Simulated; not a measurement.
# Ta14I2, r2SCAN: a self-consistent calculation at fixed positions

Program: an electronic-structure code (development build), plane waves with its own PAW datasets. The cell is disordered. It was generated, and needn't be a real material.

## Input

Lengths are in Å, energies in eV and positions fractional. Keys for the starting density, mixing and convergence are left out.

```yaml
crystal:
  lattice:
    - [6.798105, 0.149772, 0.680399]
    - [-0.495196, 7.649701, -0.57044]
    - [0.143636, 0.075969, 7.122764]
  atoms:
    - { symbol: Ta, position: [0.660132, 0.203908, 0.166238] }
    - { symbol: Ta, position: [0.55759, 0.464674, 0.477273] }
    - { symbol: Ta, position: [0.800779, 0.553602, 0.800204] }
    - { symbol: Ta, position: [0.400075, 0.90396, 0.070319] }
    - { symbol: I, position: [0.620506, 0.643784, 0.155326] }
    - { symbol: I, position: [0.804356, 0.755145, 0.495899] }
    - { symbol: Ta, position: [0.15863, 0.379084, 0.641653] }
    - { symbol: Ta, position: [0.524297, 0.249026, 0.801923] }
    - { symbol: Ta, position: [0.161724, 0.028772, 0.795841] }
    - { symbol: Ta, position: [0.294921, 0.537273, 0.985438] }
    - { symbol: Ta, position: [0.91479, 0.099515, 0.493283] }
    - { symbol: Ta, position: [0.223046, 0.702052, 0.443379] }
    - { symbol: Ta, position: [0.499406, 0.996659, 0.481605] }
    - { symbol: Ta, position: [0.231073, 0.229194, 0.214317] }
    - { symbol: Ta, position: [0.93911, 0.489382, 0.247308] }
    - { symbol: Ta, position: [0.911796, 0.903207, 0.127517] }
kpoints:
  mp_grid: { grid: [3, 3, 3], shift: [0.0, 0.5, 0.5] }
magnetization:
  spin_polarized: false
scf:
  occupations: { method: fermi_dirac, width: 0.0118 }
  lower_state_search: "off"
hamiltonian:
  pseudopotentials: { kind: paw }
  xc: r2scan
basis:
  ecutwfc: 500
```

## Result

- Free energy: -154257.3989 eV per cell, -9641.0874 eV per atom (its zero depends on the PAW datasets)
- Energy extrapolated to zero smearing: -154257.3936 eV per cell
- Valence electrons: 216
- k-points at the start of the run: 14
- Spin: not polarised

Electrons near each atom are the smooth valence density's integral over a sphere (radii in Å: Ta 1.40, I 1.40). The spheres may overlap, only waves up to 11 Å⁻¹ are summed, and the values aren't ionic charges.

| Atom | Electrons |
|---|---|
| Ta 1 | 11.13 |
| Ta 2 | 11.23 |
| Ta 3 | 11.05 |
| Ta 4 | 11.08 |
| I 5 | 15.53 |
| I 6 | 15.47 |
| Ta 7 | 11.09 |
| Ta 8 | 11.08 |
| Ta 9 | 10.99 |
| Ta 10 | 11.07 |
| Ta 11 | 11.08 |
| Ta 12 | 10.98 |
| Ta 13 | 11.03 |
| Ta 14 | 10.98 |
| Ta 15 | 11.27 |
| Ta 16 | 11.05 |

Long-wave Fourier components of the smooth valence density, as its integral over the cell times exp(-iG·r), in electrons:

| h k l | d, Å | Re | Im |
|---|---|---|---|
| 0 1 0 | 7.664 | -9.65 | 4.04 |
| 0 0 1 | 7.061 | -10.0 | -23.2 |
| 1 0 0 | 6.778 | -8.56 | 7.43 |
| 0 1 -1 | 5.354 | -14.7 | -1.35 |
| 1 0 1 | 5.203 | 1.55 | -6.07 |
| 1 -1 0 | 5.187 | 17.5 | -11.3 |
| 0 1 1 | 5.046 | 11.9 | -4.03 |
| 1 1 0 | 4.974 | -12.3 | -2.39 |
| 1 0 -1 | 4.627 | -23.8 | -13.0 |
| 1 -1 1 | 4.466 | 9.65 | -2.86 |
| 1 1 1 | 4.160 | 1.99 | -6.62 |
| 1 1 -1 | 3.979 | 7.78 | -8.03 |
| 1 -1 -1 | 3.943 | -13.6 | -7.99 |
| 0 2 0 | 3.832 | 10.2 | -13.2 |

This state isn't known to be the ground state.
